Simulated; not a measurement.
# SnCl4N, PBE: a self-consistent calculation at fixed positions

Program: an electronic-structure code (development build), plane waves with its own PAW datasets. The cell is a known structure type with other elements put in, then strained and with its atoms displaced. It was generated, and needn't be a real material.

## Input

Lengths are in Å, energies in eV and positions fractional. Keys for the starting density, mixing and convergence are left out.

```yaml
crystal:
  lattice:
    - [8.330443, 0.141885, 0.010846]
    - [0.159386, 8.721957, 0.055047]
    - [-0.006909, 0.020063, 4.154358]
  atoms:
    - { symbol: Sn, position: [0.973853, 0.996208, 0.020985] }
    - { symbol: Cl, position: [0.095237, 0.272155, 0.090075] }
    - { symbol: Cl, position: [0.749597, 0.080352, 0.082432] }
    - { symbol: Cl, position: [0.27216, 0.91363, 0.022066] }
    - { symbol: "N", position: [0.007602, 0.991408, 0.604433] }
    - { symbol: Cl, position: [0.953575, 0.739092, 0.094164] }
kpoints:
  mp_grid: { grid: [2, 2, 4], shift: [0.5, 0.5, 0.5] }
magnetization:
  spin_polarized: false
scf:
  occupations: { method: cold, width: 0.0478 }
  lower_state_search: "off"
hamiltonian:
  pseudopotentials: { kind: paw }
  xc: pbe
basis:
  ecutwfc: 420
```

## Result

- Free energy: -10720.7855 eV per cell, -1786.7976 eV per atom (its zero depends on the PAW datasets)
- Energy extrapolated to zero smearing: -10720.7822 eV per cell
- Valence electrons: 47
- k-points at the start of the run: 8
- Spin: not polarised

Electrons near each atom are the smooth valence density's integral over a sphere (radii in Å: Sn 1.40, Cl 1.28, N 1.02). The spheres may overlap, only waves up to 11 Å⁻¹ are summed, and the values aren't ionic charges.

| Atom | Electrons |
|---|---|
| Sn 1 | 13.33 |
| Cl 2 | 6.02 |
| Cl 3 | 6.48 |
| Cl 4 | 6.02 |
| N 5 | 4.68 |
| Cl 6 | 6.19 |

Long-wave Fourier components of the smooth valence density, as its integral over the cell times exp(-iG·r), in electrons:

| h k l | d, Å | Re | Im |
|---|---|---|---|
| 0 1 0 | 8.718 | 27.3 | 0.81 |
| 1 0 0 | 8.326 | 27.7 | 0.08 |
| 1 1 0 | 6.130 | 15.2 | 3.10 |
| 1 -1 0 | 5.918 | 13.4 | 1.28 |
| 0 2 0 | 4.359 | 9.48 | 1.81 |
| 2 0 0 | 4.163 | 9.75 | 2.35 |
| 0 0 1 | 4.154 | 23.9 | -7.24 |
| 1 2 0 | 3.919 | 13.7 | 3.75 |
| 2 1 0 | 3.809 | -2.56 | 6.69 |
| 1 -2 0 | 3.807 | -3.52 | 2.10 |
| 0 1 1 | 3.766 | 12.1 | -0.50 |
| 0 1 -1 | 3.734 | 13.4 | 1.35 |
| 1 0 -1 | 3.718 | 10.9 | 3.38 |
| 1 0 1 | 3.716 | 13.5 | -3.00 |

This state isn't known to be the ground state.
